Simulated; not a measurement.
# Se2Ca6H4, PBE: a self-consistent calculation at fixed positions

Program: an electronic-structure code (development build), plane waves with its own PAW datasets. The cell is a slab in vacuum. It was generated, and needn't be a real material.

## Input

Lengths are in Å, energies in eV and positions fractional. Keys for the starting density, mixing and convergence are left out.

```yaml
crystal:
  lattice:
    - [5.097463, 0.0, 0.0]
    - [0.347908, -11.342874, 0.0]
    - [0.0, 0.0, 12.039115]
  atoms:
    - { symbol: Se, position: [0.761636, 0.236693, 0.051494] }
    - { symbol: Se, position: [0.25369, 0.619601, 0.053196] }
    - { symbol: Ca, position: [0.759203, 0.824368, 0.055148] }
    - { symbol: Ca, position: [0.252833, 0.035611, 0.055256] }
    - { symbol: Ca, position: [0.780184, 0.539241, 0.20572] }
    - { symbol: Ca, position: [0.294157, 0.823585, 0.275897] }
    - { symbol: Ca, position: [0.289402, 0.313933, 0.200314] }
    - { symbol: Ca, position: [0.797625, 0.039613, 0.278743] }
    - { symbol: H, position: [0.019316, 0.927417, 0.163462] }
    - { symbol: H, position: [0.561262, 0.433534, 0.314874] }
    - { symbol: H, position: [0.052705, 0.432717, 0.318751] }
    - { symbol: H, position: [0.529373, 0.930069, 0.1658] }
kpoints:
  mp_grid: { grid: [4, 2, 1], shift: [0.5, 0.0, 0.0] }
magnetization:
  spin_polarized: false
scf:
  occupations: { method: fermi_dirac }
  lower_state_search: "off"
hamiltonian:
  pseudopotentials: { kind: paw }
  xc: pbe
basis:
  ecutwfc: 420
```

## Result

- Free energy: -21906.6554 eV per cell, -1825.5546 eV per atom (its zero depends on the PAW datasets)
- Energy extrapolated to zero smearing: -21906.5523 eV per cell
- Valence electrons: 96
- k-points at the start of the run: 4
- Spin: not polarised

Electrons near each atom are the smooth valence density's integral over a sphere (radii in Å: Se 1.40, Ca 1.40, H 0.66). The spheres may overlap, only waves up to 11 Å⁻¹ are summed, and the values aren't ionic charges.

| Atom | Electrons |
|---|---|
| Se 1 | 14.84 |
| Se 2 | 14.83 |
| Ca 3 | 8.39 |
| Ca 4 | 8.39 |
| Ca 5 | 8.37 |
| Ca 6 | 8.37 |
| Ca 7 | 8.33 |
| Ca 8 | 8.36 |
| H 9 | 0.69 |
| H 10 | 0.62 |
| H 11 | 0.62 |
| H 12 | 0.69 |

Long-wave Fourier components of the smooth valence density, as its integral over the cell times exp(-iG·r), in electrons:

| h k l | d, Å | Re | Im |
|---|---|---|---|
| 0 0 1 | 12.039 | 49.8 | -56.8 |
| 0 1 0 | 11.343 | 3.51 | 1.08 |
| 0 1 1 | 8.256 | -0.58 | -2.76 |
| 0 1 -1 | 8.256 | -1.87 | 0.91 |
| 0 0 2 | 6.020 | 3.86 | -32.2 |
| 0 2 0 | 5.671 | -4.14 | -5.85 |
| 0 1 2 | 5.317 | -2.20 | 4.74 |
| 0 1 -2 | 5.317 | 2.57 | -5.01 |
| 0 2 1 | 5.131 | -7.53 | -15.1 |
| 0 2 -1 | 5.131 | -13.0 | -9.65 |
| 1 0 0 | 5.095 | 0.78 | 0.08 |
| 1 1 0 | 4.702 | 15.2 | 5.53 |
| 1 0 1 | 4.692 | 0.69 | -0.39 |
| 1 0 -1 | 4.692 | 0.65 | -0.20 |

This state isn't known to be the ground state.
